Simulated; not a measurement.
# Ca2H2Ni2Ge2, PBE: a self-consistent calculation at fixed positions

Program: an electronic-structure code (development build), plane waves with its own PAW datasets. The cell is a crystal's, with a point defect. It was generated, and needn't be a real material. It carries a charge of +2 e.

## Input

Lengths are in Å, energies in eV and positions fractional. Keys for the starting density, mixing and convergence are left out.

```yaml
crystal:
  lattice:
    - [4.021531, -0.012062, -0.017922]
    - [-0.012062, 4.029904, -0.00189]
    - [-0.034772, -0.003668, 7.840782]
  atoms:
    - { symbol: Ca, position: [0.206374, 0.243617, 0.148753] }
    - { symbol: Ca, position: [0.753081, 0.743887, 0.854649] }
    - { symbol: H, position: [0.74804, 0.227983, 0.503025] }
    - { symbol: Ni, position: [0.215174, 0.722083, 0.49369] }
    - { symbol: Ge, position: [0.240989, 0.276998, 0.662109] }
    - { symbol: Ge, position: [0.747027, 0.764144, 0.356529] }
    - { symbol: H, position: [0.766606, 0.249031, 0.99851] }
    - { symbol: Ni, position: [0.238107, 0.792618, 0.971932] }
kpoints:
  mp_grid: { grid: [5, 5, 3], shift: [0.5, 0.5, 0.5] }
magnetization:
  spin_polarized: false
scf:
  occupations: { method: fermi_dirac, width: 0.0176 }
  lower_state_search: "off"
hamiltonian:
  pseudopotentials: { kind: paw }
  xc: pbe
total_charge: 2
basis:
  ecutwfc: 420
```

## Result

- Free energy: -23950.0962 eV per cell, -2993.7620 eV per atom (its zero depends on the PAW datasets)
- Energy extrapolated to zero smearing: -23950.0932 eV per cell
- Valence electrons: 84
- k-points at the start of the run: 38
- Spin: not polarised

Electrons near each atom are the smooth valence density's integral over a sphere (radii in Å: Ca 1.40, H 0.66, Ni 1.38, Ge 1.40). The spheres may overlap, only waves up to 11 Å⁻¹ are summed, and the values aren't ionic charges.

| Atom | Electrons |
|---|---|
| Ca 1 | 8.55 |
| Ca 2 | 8.79 |
| H 3 | 0.49 |
| Ni 4 | 17.67 |
| Ge 5 | 12.60 |
| Ge 6 | 12.72 |
| H 7 | 0.61 |
| Ni 8 | 17.63 |

Long-wave Fourier components of the smooth valence density, as the integral over the cell of the density times exp(-iG·r), in electrons:

| h k l | d, Å | Re | Im |
|---|---|---|---|
| 0 0 1 | 7.840 | -4.35 | 3.13 |
| 0 1 0 | 4.030 | 0.61 | 28.4 |
| 1 0 0 | 4.021 | 7.00 | -28.3 |
| 0 0 2 | 3.920 | 19.9 | 7.45 |
| 1 0 -1 | 3.591 | -10.2 | -0.19 |
| 0 1 -1 | 3.586 | 1.80 | 0.32 |
| 0 1 1 | 3.583 | 11.6 | -3.40 |
| 1 0 1 | 3.565 | 8.03 | -1.33 |
| 1 -1 0 | 2.855 | 1.90 | -0.86 |
| 1 1 0 | 2.838 | -2.45 | 2.59 |
| 1 0 -2 | 2.820 | 24.9 | -20.2 |
| 0 1 -2 | 2.811 | 34.3 | 22.8 |
| 0 1 2 | 2.809 | -31.2 | 28.4 |
| 1 0 2 | 2.795 | -18.3 | -22.8 |

This state isn't known to be the ground state. Spin polarisation was switched off, and a magnetic state may lie much lower.
